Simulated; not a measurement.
# Rh2Cr3, a composed functional: a self-consistent calculation at fixed positions

Program: an electronic-structure code (development build), plane waves with its own PAW datasets. The cell is a known structure type with other elements put in, at an estimated volume. It was generated, and needn't be a real material.

## Input

Lengths are in Å, energies in eV and positions fractional. Keys for the starting density, mixing and convergence are left out.

```yaml
crystal:
  lattice:
    - [3.82670139, 0.0, 0.0]
    - [-1.9133507, 3.31402338, 0.0]
    - [0.0, 0.0, 4.68816316]
  atoms:
    - { symbol: Rh, position: [0.3333, 0.6667, 0.16] }
    - { symbol: Rh, position: [0.6667, 0.3333, 0.84] }
    - { symbol: Cr, position: [0.0, 0.0, 0.0] }
    - { symbol: Cr, position: [0.3333, 0.6667, 0.633] }
    - { symbol: Cr, position: [0.6667, 0.3333, 0.367] }
kpoints:
  mp_grid: { grid: [5, 5, 4], shift: [0.0, 0.0, 0.0] }
magnetization:
  spin_polarized: false
scf:
  occupations: { method: fermi_dirac, width: 0.0133 }
  lower_state_search: "off"
hamiltonian:
  pseudopotentials: { kind: paw }
  xc: { exchange: { pbe: 0.57, b88: 0.43 }, correlation: pbe }
basis:
  ecutwfc: 420
```

## Result

- Free energy: -22956.7061 eV per cell, -4591.3412 eV per atom (its zero depends on the PAW datasets)
- Energy extrapolated to zero smearing: -22956.7027 eV per cell
- Valence electrons: 76
- k-points at the start of the run: 33
- Spin: not polarised

Electrons near each atom are the smooth valence density's integral over a sphere (radii in Å: Rh 1.40, Cr 1.40). The spheres may overlap, only waves up to 11 Å⁻¹ are summed, and the values aren't ionic charges.

| Atom | Electrons |
|---|---|
| Rh 1 | 17.29 |
| Rh 2 | 17.29 |
| Cr 3 | 14.52 |
| Cr 4 | 14.30 |
| Cr 5 | 14.30 |

Long-wave Fourier components of the smooth valence density, as its integral over the cell times exp(-iG·r), in electrons:

| h k l | d, Å | Re | Im |
|---|---|---|---|
| 0 0 1 | 4.688 | 10.8 | 0.00 |
| 0 1 0 | 3.314 | -11.5 | 0.00 |
| 1 0 0 | 3.314 | -11.5 | 0.00 |
| 1 -1 0 | 3.314 | -11.5 | 0.00 |
| 0 1 1 | 2.706 | 12.4 | 0.00 |
| 0 1 -1 | 2.706 | 6.39 | 0.00 |
| 1 0 1 | 2.706 | 6.39 | 0.00 |
| 1 0 -1 | 2.706 | 12.4 | 0.00 |
| 1 -1 1 | 2.706 | 12.4 | 0.00 |
| 1 -1 -1 | 2.706 | 6.39 | 0.00 |
| 0 0 2 | 2.344 | -0.81 | 0.00 |
| 0 1 2 | 1.914 | 30.0 | 0.00 |
| 0 1 -2 | 1.914 | -10.8 | 0.00 |
| 1 0 2 | 1.914 | -10.8 | 0.00 |

This state isn't known to be the ground state.
